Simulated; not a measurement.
# Br8Ru2Li2, r2SCAN: a self-consistent calculation at fixed positions

Program: an electronic-structure code (development build), plane waves with its own PAW datasets. The cell is a known structure type with other elements put in, then strained and with its atoms displaced. It was generated, and needn't be a real material.

## Input

Lengths are in Å, energies in eV and positions fractional. Keys for the starting density, mixing and convergence are left out.

```yaml
crystal:
  lattice:
    - [-0.208749, 7.303916, 0.016979]
    - [7.041034, -0.208749, 0.106918]
    - [3.326025, 3.533273, -5.615938]
  atoms:
    - { symbol: Br, position: [0.717322, 0.529798, 0.261995] }
    - { symbol: Br, position: [0.495413, 0.999602, 0.312837] }
    - { symbol: Br, position: [0.015506, 0.226032, 0.273131] }
    - { symbol: Br, position: [0.194165, 0.679718, 0.294942] }
    - { symbol: Br, position: [0.798319, 0.309944, 0.714625] }
    - { symbol: Br, position: [0.988858, 0.818099, 0.705217] }
    - { symbol: Br, position: [0.494969, 0.978368, 0.734366] }
    - { symbol: Br, position: [0.291785, 0.459229, 0.754719] }
    - { symbol: Ru, position: [0.269734, 0.244226, 0.495662] }
    - { symbol: Ru, position: [0.734058, 0.749277, 0.492608] }
    - { symbol: Li, position: [0.997846, 0.99806, 0.997878] }
    - { symbol: Li, position: [0.480506, 0.489787, 0.999867] }
kpoints:
  mp_grid: { grid: [3, 3, 3], shift: [0.0, 0.5, 0.5] }
magnetization:
  spin_polarized: false
scf:
  occupations: { method: gaussian, width: 0.0165 }
  lower_state_search: "off"
hamiltonian:
  pseudopotentials: { kind: paw }
  xc: r2scan
basis:
  ecutwfc: 500
```

## Result

- Free energy: -34532.9619 eV per cell, -2877.7468 eV per atom (its zero depends on the PAW datasets)
- Energy extrapolated to zero smearing: -34532.9609 eV per cell
- Valence electrons: 94
- k-points at the start of the run: 14
- Spin: not polarised

Electrons near each atom are the smooth valence density's integral over a sphere (radii in Å: Br 1.40, Ru 1.40, Li 1.40). The spheres may overlap, only waves up to 11 Å⁻¹ are summed, and the values aren't ionic charges.

| Atom | Electrons |
|---|---|
| Br 1 | 5.99 |
| Br 2 | 5.97 |
| Br 3 | 5.98 |
| Br 4 | 5.97 |
| Br 5 | 5.97 |
| Br 6 | 6.00 |
| Br 7 | 5.97 |
| Br 8 | 5.99 |
| Ru 9 | 14.51 |
| Ru 10 | 14.51 |
| Li 11 | 2.36 |
| Li 12 | 2.38 |

Long-wave Fourier components of the smooth valence density, as its integral over the cell times exp(-iG·r), in electrons:

| h k l | d, Å | Re | Im |
|---|---|---|---|
| 1 0 0 | 6.154 | -2.10 | -0.58 |
| 1 0 1 | 6.119 | 2.54 | -1.49 |
| 0 1 0 | 6.062 | -0.63 | -0.28 |
| 0 1 1 | 5.894 | -0.98 | 0.95 |
| 0 0 1 | 5.676 | -30.3 | -0.60 |
| 1 -1 0 | 5.216 | 18.2 | -0.04 |
| 1 1 1 | 4.920 | 17.7 | 3.03 |
| 1 -1 1 | 3.877 | -15.3 | 1.80 |
| 1 -1 -1 | 3.805 | -15.6 | 1.49 |
| 1 1 0 | 3.767 | -18.8 | -0.42 |
| 1 1 2 | 3.671 | -17.4 | -2.65 |
| 2 0 1 | 3.647 | 14.4 | 1.28 |
| 0 2 1 | 3.515 | 12.9 | 2.43 |
| 0 1 -1 | 3.376 | -2.59 | -2.06 |

This state isn't known to be the ground state.
